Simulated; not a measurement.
# PdRb2Cl6, PBE: a self-consistent calculation at fixed positions

Program: an electronic-structure code (development build), plane waves with its own PAW datasets. The cell is strained, with displaced atoms. It was generated, and needn't be a real material.

## Input

Lengths are in Å, energies in eV and positions fractional. Keys for the starting density, mixing and convergence are left out.

```yaml
crystal:
  lattice:
    - [0.156175, 4.567027, 4.845339]
    - [5.153369, -0.002781, 5.004295]
    - [5.051407, 4.624021, 0.099181]
  atoms:
    - { symbol: Pd, position: [0.021401, 0.004557, 0.961722] }
    - { symbol: Rb, position: [0.260416, 0.22706, 0.25994] }
    - { symbol: Rb, position: [0.726517, 0.743452, 0.764822] }
    - { symbol: Cl, position: [0.744477, 0.243019, 0.244641] }
    - { symbol: Cl, position: [0.220721, 0.772618, 0.269022] }
    - { symbol: Cl, position: [0.24292, 0.760741, 0.773867] }
    - { symbol: Cl, position: [0.768435, 0.253773, 0.767679] }
    - { symbol: Cl, position: [0.247057, 0.250457, 0.750235] }
    - { symbol: Cl, position: [0.7707, 0.755134, 0.250259] }
kpoints:
  mp_grid: { grid: [4, 3, 3], shift: [0.5, 0.5, 0.5] }
magnetization:
  spin_polarized: false
scf:
  occupations: { method: fermi_dirac, width: 0.0155 }
  lower_state_search: "off"
hamiltonian:
  pseudopotentials: { kind: paw }
  xc: pbe
basis:
  ecutwfc: 420
```

## Result

- Free energy: -19993.5883 eV per cell, -2221.5098 eV per atom (its zero depends on the PAW datasets)
- Energy extrapolated to zero smearing: -19993.5883 eV per cell
- Valence electrons: 78
- k-points at the start of the run: 18
- Spin: not polarised

Electrons near each atom are the smooth valence density's integral over a sphere (radii in Å: Pd 1.40, Rb 1.40, Cl 1.28). The spheres may overlap, only waves up to 11 Å⁻¹ are summed, and the values aren't ionic charges.

| Atom | Electrons |
|---|---|
| Pd 1 | 17.70 |
| Rb 2 | 7.46 |
| Rb 3 | 7.47 |
| Cl 4 | 6.14 |
| Cl 5 | 6.21 |
| Cl 6 | 6.30 |
| Cl 7 | 6.42 |
| Cl 8 | 6.21 |
| Cl 9 | 6.16 |

Long-wave Fourier components of the smooth valence density, as the integral over the cell of the density times exp(-iG·r), in electrons:

| h k l | d, Å | Re | Im |
|---|---|---|---|
| 0 1 0 | 5.662 | 17.8 | -0.45 |
| 1 1 1 | 5.655 | 19.7 | 0.83 |
| 0 0 1 | 5.520 | 16.2 | 3.43 |
| 1 0 0 | 5.430 | 16.4 | -2.05 |
| 0 1 1 | 5.019 | 12.5 | 1.38 |
| 1 1 0 | 4.870 | 12.7 | -3.57 |
| 1 0 1 | 4.596 | 12.5 | 2.07 |
| 1 2 1 | 3.590 | 14.2 | 1.22 |
| 1 1 2 | 3.410 | 13.7 | 6.12 |
| 1 0 -1 | 3.407 | 12.7 | -2.66 |
| 1 -1 0 | 3.370 | 13.7 | -3.47 |
| 0 1 -1 | 3.365 | 13.1 | -1.49 |
| 2 1 1 | 3.321 | 13.8 | 2.32 |
| 1 2 2 | 3.043 | 10.1 | 3.37 |

This state isn't known to be the ground state.
